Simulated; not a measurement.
# S8Al4Cu4, PBE: a self-consistent calculation at fixed positions

Program: an electronic-structure code (development build), plane waves with its own PAW datasets. The cell is a slab in vacuum. It was generated, and needn't be a real material.

## Input

Lengths are in Å, energies in eV and positions fractional. Keys for the starting density, mixing and convergence are left out.

```yaml
crystal:
  lattice:
    - [5.324764, 0.0, 0.0]
    - [-0.069213, 5.293668, 0.0]
    - [0.0, 0.0, 25.5663844]
  atoms:
    - { symbol: S, position: [0.700967, 0.70588, 0.4734547] }
    - { symbol: S, position: [0.20894, 0.208998, 0.67627002] }
    - { symbol: S, position: [0.681232, 0.18776, 0.37215915] }
    - { symbol: S, position: [0.190396, 0.682597, 0.57752352] }
    - { symbol: S, position: [0.212391, 0.172535, 0.47354776] }
    - { symbol: S, position: [0.713215, 0.667264, 0.67557615] }
    - { symbol: S, position: [0.220671, 0.693331, 0.37572812] }
    - { symbol: S, position: [0.732099, 0.17079, 0.57319254] }
    - { symbol: Al, position: [0.42896, 0.434142, 0.32380911] }
    - { symbol: Al, position: [0.964865, 0.938249, 0.52249348] }
    - { symbol: Al, position: [0.446946, 0.927561, 0.42248894] }
    - { symbol: Al, position: [0.966243, 0.431542, 0.62746424] }
    - { symbol: Cu, position: [0.938765, 0.934679, 0.32372998] }
    - { symbol: Cu, position: [0.483217, 0.437199, 0.52221358] }
    - { symbol: Cu, position: [0.949547, 0.439142, 0.42242959] }
    - { symbol: Cu, position: [0.495756, 0.914299, 0.62427701] }
kpoints:
  mp_grid: { grid: [4, 4, 1], shift: [0.0, 0.0, 0.0] }
magnetization:
  spin_polarized: false
scf:
  occupations: { method: fermi_dirac }
hamiltonian:
  pseudopotentials: { kind: paw }
  xc: pbe
basis:
  ecutwfc: 420
```

## Result

- Free energy: -35872.9256 eV per cell, -2242.0579 eV per atom (its zero depends on the PAW datasets)
- Energy extrapolated to zero smearing: -35872.7899 eV per cell
- Valence electrons: 136
- k-points at the start of the run: 10
- Spin: not polarised

Electrons near each atom are the smooth valence density's integral over a sphere (radii in Å: S 1.32, Al 1.40, Cu 1.40). The spheres may overlap, only waves up to 11 Å⁻¹ are summed, and the values aren't ionic charges.

| Atom | Electrons |
|---|---|
| S 1 | 5.63 |
| S 2 | 5.19 |
| S 3 | 5.56 |
| S 4 | 5.52 |
| S 5 | 5.58 |
| S 6 | 5.25 |
| S 7 | 5.65 |
| S 8 | 5.58 |
| Al 9 | 2.13 |
| Al 10 | 2.67 |
| Al 11 | 2.81 |
| Al 12 | 2.72 |
| Cu 13 | 18.23 |
| Cu 14 | 18.67 |
| Cu 15 | 18.66 |
| Cu 16 | 18.65 |

Long-wave Fourier components of the smooth valence density, as its integral over the cell times exp(-iG·r), in electrons:

| h k l | d, Å | Re | Im |
|---|---|---|---|
| 0 0 1 | 25.566 | -102 | -5.59 |
| 0 0 2 | 12.783 | 30.2 | 4.16 |
| 0 0 3 | 8.522 | 21.0 | 2.33 |
| 0 0 4 | 6.392 | -23.9 | -5.16 |
| 1 0 0 | 5.324 | -2.03 | 8.80 |
| 0 1 0 | 5.294 | -1.21 | 2.65 |
| 1 0 1 | 5.213 | 14.2 | -36.4 |
| 1 0 -1 | 5.213 | -0.51 | 26.0 |
| 0 1 1 | 5.184 | 8.68 | 2.31 |
| 0 1 -1 | 5.184 | 12.2 | 1.84 |
| 0 0 5 | 5.113 | -0.39 | -0.42 |
| 1 0 2 | 4.915 | -23.5 | 39.1 |
| 1 0 -2 | 4.915 | -6.38 | -43.0 |
| 0 1 2 | 4.891 | -22.4 | -20.4 |

This state isn't known to be the ground state.
